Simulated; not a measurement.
# O4Pr2, PBE: a self-consistent calculation at fixed positions

Program: an electronic-structure code (development build), plane waves with its own PAW datasets. The cell is a known structure type with other elements put in, at an estimated volume. It was generated, and needn't be a real material.

## Input

Lengths are in Å, energies in eV and positions fractional. Keys for the starting density, mixing and convergence are left out.

```yaml
crystal:
  lattice:
    - [2.832078, 2.832078, 5.664156]
    - [5.664156, 2.832078, 2.832078]
    - [2.832078, 5.664156, 2.832078]
  atoms:
    - { symbol: O, position: [0.125, 0.125, 0.125] }
    - { symbol: O, position: [0.625, 0.625, 0.625] }
    - { symbol: O, position: [0.375, 0.375, 0.375] }
    - { symbol: O, position: [0.875, 0.875, 0.875] }
    - { symbol: Pr, position: [0.0, 0.0, 0.0], spin: 2.0 }
    - { symbol: Pr, position: [0.5, 0.5, 0.5], spin: 2.0 }
kpoints:
  mp_grid: { grid: [5, 5, 5], shift: [0.0, 0.0, 0.0] }
magnetization:
  spin_polarized: true
scf:
  occupations: { method: fermi_dirac }
hamiltonian:
  pseudopotentials: { kind: paw }
  xc: pbe
basis:
  ecutwfc: 420
```

## Result

- Free energy: -16147.7539 eV per cell, -2691.2923 eV per atom (its zero depends on the PAW datasets)
- Energy extrapolated to zero smearing: -16147.5904 eV per cell
- Valence electrons: 50
- k-points at the start of the run: 63 (the crystal's symmetry wasn't imposed)
- Spin: collinear
- Total spin moment of the cell: about 2.0 μB

Electrons near each atom are the smooth valence density's integral over a sphere (radii in Å: O 0.95, Pr 1.40). The spheres may overlap, only waves up to 11 Å⁻¹ are summed, and the values aren't ionic charges. The spin moments are the program's own, from other spheres that don't overlap.

| Atom | Electrons | Spin moment, μB |
|---|---|---|
| O 1 | 5.58 | -0.15 |
| O 2 | 5.58 | -0.15 |
| O 3 | 5.58 | -0.15 |
| O 4 | 5.58 | -0.15 |
| Pr 5 | 10.31 | 1.24 |
| Pr 6 | 10.31 | 1.24 |

Long-wave Fourier components of the smooth valence density, as its integral over the cell times exp(-iG·r), in electrons:

| h k l | d, Å | Re | Im |
|---|---|---|---|
| 1 1 0 | 3.270 | 12.5 | 0.00 |
| 0 1 1 | 3.270 | 12.5 | 0.00 |
| 2 2 2 | 3.270 | 12.5 | 0.00 |
| 1 0 1 | 3.270 | 12.5 | 0.00 |
| 1 2 1 | 2.832 | -7.22 | 0.00 |
| 2 1 1 | 2.832 | -7.23 | 0.00 |
| 1 1 2 | 2.832 | -7.22 | 0.00 |
| 1 0 -1 | 2.003 | 16.7 | 0.00 |
| 3 3 2 | 2.003 | 16.7 | 0.00 |
| 0 1 -1 | 2.003 | 16.7 | 0.00 |
| 3 2 3 | 2.003 | 16.7 | 0.00 |
| 1 -1 0 | 2.003 | 16.7 | 0.00 |
| 2 3 3 | 2.003 | 16.7 | 0.00 |
| 3 2 1 | 1.708 | 2.47 | 0.00 |

This state isn't known to be the ground state. An open f shell has many self-consistent states, and a run often ends in a higher one.
